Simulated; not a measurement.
# BrPtP6, PBE: a self-consistent calculation at fixed positions

Program: an electronic-structure code (development build), plane waves with its own PAW datasets. The cell is a known structure type with other elements put in, at an estimated volume. It was generated, and needn't be a real material.

## Input

Lengths are in Å, energies in eV and positions fractional. Keys for the starting density, mixing and convergence are left out.

```yaml
crystal:
  lattice:
    - [5.949325, 0.0, 0.0]
    - [-2.974663, 5.152272, 0.0]
    - [0.0, -3.434844, 5.635209]
  atoms:
    - { symbol: Br, position: [0.0, 0.0, 0.0] }
    - { symbol: Pt, position: [0.5, 0.0, 0.5] }
    - { symbol: P, position: [0.2743, 0.1651, 0.7361] }
    - { symbol: P, position: [0.571, 0.8453, 0.7361] }
    - { symbol: P, position: [0.8908, 0.4618, 0.7361] }
    - { symbol: P, position: [0.7257, 0.8349, 0.2639] }
    - { symbol: P, position: [0.429, 0.1547, 0.2639] }
    - { symbol: P, position: [0.1092, 0.5382, 0.2639] }
kpoints:
  mp_grid: { grid: [4, 4, 3], shift: [0.0, 0.5, 0.5] }
magnetization:
  spin_polarized: false
scf:
  occupations: { method: fermi_dirac }
  lower_state_search: "off"
hamiltonian:
  pseudopotentials: { kind: paw }
  xc: pbe
basis:
  ecutwfc: 420
```

## Result

- Free energy: -19830.9694 eV per cell, -2478.8712 eV per atom (its zero depends on the PAW datasets)
- Energy extrapolated to zero smearing: -19830.8684 eV per cell
- Valence electrons: 55
- k-points at the start of the run: 24
- Spin: not polarised

Electrons near each atom are the smooth valence density's integral over a sphere (radii in Å: Br 1.40, Pt 1.40, P 1.39). The spheres may overlap, only waves up to 11 Å⁻¹ are summed, and the values aren't ionic charges.

| Atom | Electrons |
|---|---|
| Br 1 | 6.17 |
| Pt 2 | 17.86 |
| P 3 | 4.27 |
| P 4 | 4.27 |
| P 5 | 4.27 |
| P 6 | 4.27 |
| P 7 | 4.27 |
| P 8 | 4.27 |

Long-wave Fourier components of the smooth valence density, as its integral over the cell times exp(-iG·r), in electrons:

| h k l | d, Å | Re | Im |
|---|---|---|---|
| 0 0 1 | 5.635 | -12.0 | 0.00 |
| 1 -1 0 | 4.928 | -11.7 | 0.00 |
| 0 1 -1 | 4.928 | -11.7 | 0.00 |
| 1 0 0 | 4.928 | -11.7 | 0.00 |
| 1 0 -1 | 4.399 | 18.8 | 0.00 |
| 1 -1 1 | 4.399 | 18.8 | 0.00 |
| 0 1 0 | 4.399 | 18.9 | 0.00 |
| 0 1 -2 | 3.268 | 14.5 | 0.00 |
| 1 0 1 | 3.268 | 14.6 | 0.00 |
| 1 -1 -1 | 3.268 | 14.5 | 0.00 |
| 1 -2 1 | 2.975 | 8.66 | 0.00 |
| 2 -1 0 | 2.975 | 8.66 | 0.00 |
| 1 1 -1 | 2.975 | 8.66 | 0.00 |
| 1 0 -2 | 2.827 | -7.04 | 0.00 |

This state isn't known to be the ground state.
